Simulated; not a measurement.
# K2OsCl6, PBE: a self-consistent calculation at fixed positions

Program: an electronic-structure code (development build), plane waves with its own PAW datasets. The cell is a slab in vacuum. It was generated, and needn't be a real material.

## Input

Lengths are in Å, energies in eV and positions fractional. Keys for the starting density, mixing and convergence are left out.

```yaml
crystal:
  lattice:
    - [6.780313, 0.0, 0.0]
    - [3.333012, -5.821998, 0.0]
    - [0.0, 0.0, 18.62309268]
  atoms:
    - { symbol: K, position: [0.37363, 0.372274, 0.46127978] }
    - { symbol: K, position: [0.043373, 0.038194, 0.60820493] }
    - { symbol: Os, position: [0.038225, 0.050039, 0.38727278] }
    - { symbol: Cl, position: [0.869384, 0.366818, 0.46032277] }
    - { symbol: Cl, position: [0.532606, 0.529569, 0.6089923] }
    - { symbol: Cl, position: [0.534587, 0.046336, 0.61272722] }
    - { symbol: Cl, position: [0.865048, 0.887294, 0.45664409] }
    - { symbol: Cl, position: [0.358867, 0.875499, 0.45949484] }
    - { symbol: Cl, position: [0.041894, 0.543766, 0.61052001] }
kpoints:
  mp_grid: { grid: [3, 3, 1], shift: [0.5, 0.5, 0.0] }
magnetization:
  spin_polarized: false
scf:
  occupations: { method: fermi_dirac }
hamiltonian:
  pseudopotentials: { kind: paw }
  xc: pbe
basis:
  ecutwfc: 420
efield:
  axis: 3
  dipole_correction: true
```

## Result

- Free energy: -20939.9166 eV per cell, -2326.6574 eV per atom (its zero depends on the PAW datasets)
- Energy extrapolated to zero smearing: -20939.7455 eV per cell
- Valence electrons: 76
- k-points at the start of the run: 5
- Spin: not polarised

Electrons near each atom are the smooth valence density's integral over a sphere (radii in Å: K 1.40, Os 1.40, Cl 1.28). The spheres may overlap, only waves up to 11 Å⁻¹ are summed, and the values aren't ionic charges.

| Atom | Electrons |
|---|---|
| K 1 | 7.80 |
| K 2 | 7.79 |
| Os 3 | 14.65 |
| Cl 4 | 6.20 |
| Cl 5 | 6.01 |
| Cl 6 | 6.00 |
| Cl 7 | 6.17 |
| Cl 8 | 6.19 |
| Cl 9 | 6.01 |

Long-wave Fourier components of the smooth valence density, as the integral over the cell of the density times exp(-iG·r), in electrons:

| h k l | d, Å | Re | Im |
|---|---|---|---|
| 0 0 1 | 18.623 | -63.1 | 1.33 |
| 0 0 2 | 9.312 | 31.9 | 0.68 |
| 0 0 3 | 6.208 | 1.03 | -6.82 |
| 1 0 0 | 5.884 | 13.3 | -5.24 |
| 1 1 0 | 5.834 | 13.9 | -5.51 |
| 0 1 0 | 5.822 | 13.6 | -6.49 |
| 1 0 1 | 5.611 | -11.4 | -3.43 |
| 1 0 -1 | 5.611 | -8.35 | 11.9 |
| 1 1 1 | 5.567 | -15.2 | -2.87 |
| 1 1 -1 | 5.567 | -6.50 | 10.6 |
| 0 1 1 | 5.557 | -12.5 | -2.23 |
| 0 1 -1 | 5.557 | -7.70 | 12.8 |
| 1 0 2 | 4.974 | 3.72 | 8.94 |
| 1 0 -2 | 4.974 | -0.77 | -12.6 |

This state isn't known to be the ground state.
